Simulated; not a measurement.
# Pb2V2O6, r2SCAN +U: a self-consistent calculation at fixed positions

Program: an electronic-structure code (development build), plane waves with its own PAW datasets. The cell matches entry 4004042 of the Crystallography Open Database, at 0.974 times its volume per atom.

## Input

Lengths are in Å, energies in eV and positions fractional. Keys for the starting density, mixing and convergence are left out.

```yaml
crystal:
  lattice:
    - [3.77116881, 0.0, 0.0]
    - [0.0, 7.54233762, 0.0]
    - [0.0, 0.0, 4.63654563]
  atoms:
    - { symbol: Pb, position: [0.0, 0.0, 0.0] }
    - { symbol: Pb, position: [0.0, 0.5, 0.0] }
    - { symbol: V, position: [0.5, 0.25, 0.5668] }
    - { symbol: V, position: [0.5, 0.75, 0.5668] }
    - { symbol: O, position: [0.5, 0.25, 0.2102] }
    - { symbol: O, position: [0.5, 0.75, 0.2102] }
    - { symbol: O, position: [0.5, 0.0, 0.6889] }
    - { symbol: O, position: [0.5, 0.5, 0.6889] }
    - { symbol: O, position: [0.0, 0.25, 0.6889] }
    - { symbol: O, position: [0.0, 0.75, 0.6889] }
kpoints:
  mp_grid: { grid: [5, 3, 4], shift: [0.0, 0.0, 0.5] }
magnetization:
  spin_polarized: true
scf:
  occupations: { method: fermi_dirac }
hamiltonian:
  pseudopotentials: { kind: paw }
  xc: r2scan
  hubbard:
    projectors: all-electron-ortho-atomic
    sites: [{ species: V, l: d, u_eff: 2.74 }]
basis:
  ecutwfc: 500
```

## Result

- Free energy: -33088.4449 eV per cell, -3308.8445 eV per atom (its zero depends on the PAW datasets)
- Energy extrapolated to zero smearing: -33088.4449 eV per cell
- Valence electrons: 90
- k-points at the start of the run: 30 (the crystal's symmetry wasn't imposed)
- Spin: collinear
- Total spin moment of the cell: about 0.0 μB

Electrons near each atom are the smooth valence density's integral over a sphere (radii in Å: Pb 1.40, V 1.40, O 0.95). The spheres may overlap, only waves up to 11 Å⁻¹ are summed, and the values aren't ionic charges. The spin moments are the program's own, from other spheres that don't overlap.

| Atom | Electrons | Spin moment, μB |
|---|---|---|
| Pb 1 | 11.94 | 0.00 |
| Pb 2 | 11.94 | 0.00 |
| V 3 | 13.48 | -0.74 |
| V 4 | 13.48 | 0.74 |
| O 5 | 5.75 | 0.10 |
| O 6 | 5.75 | -0.10 |
| O 7 | 5.77 | 0.00 |
| O 8 | 5.77 | 0.00 |
| O 9 | 5.77 | 0.00 |
| O 10 | 5.77 | 0.00 |

Long-wave Fourier components of the smooth valence density, as its integral over the cell times exp(-iG·r), in electrons:

| h k l | d, Å | Re | Im |
|---|---|---|---|
| 0 0 1 | 4.636 | -3.71 | 17.8 |
| 0 2 0 | 3.771 | -10.5 | 0.00 |
| 1 0 0 | 3.771 | -10.5 | 0.00 |
| 0 2 1 | 2.926 | 27.1 | 1.99 |
| 0 2 -1 | 2.926 | 27.1 | -1.99 |
| 1 0 1 | 2.926 | 27.1 | 1.99 |
| 1 0 -1 | 2.926 | 27.1 | -1.99 |
| 1 2 0 | 2.667 | 19.6 | 0.00 |
| 1 -2 0 | 2.667 | 19.6 | 0.00 |
| 0 0 2 | 2.318 | 2.86 | -23.8 |
| 1 2 1 | 2.312 | 6.04 | -15.4 |
| 1 2 -1 | 2.312 | 6.04 | 15.4 |
| 1 -2 1 | 2.312 | 6.04 | -15.4 |
| 1 -2 -1 | 2.312 | 6.04 | 15.4 |

This state isn't known to be the ground state.
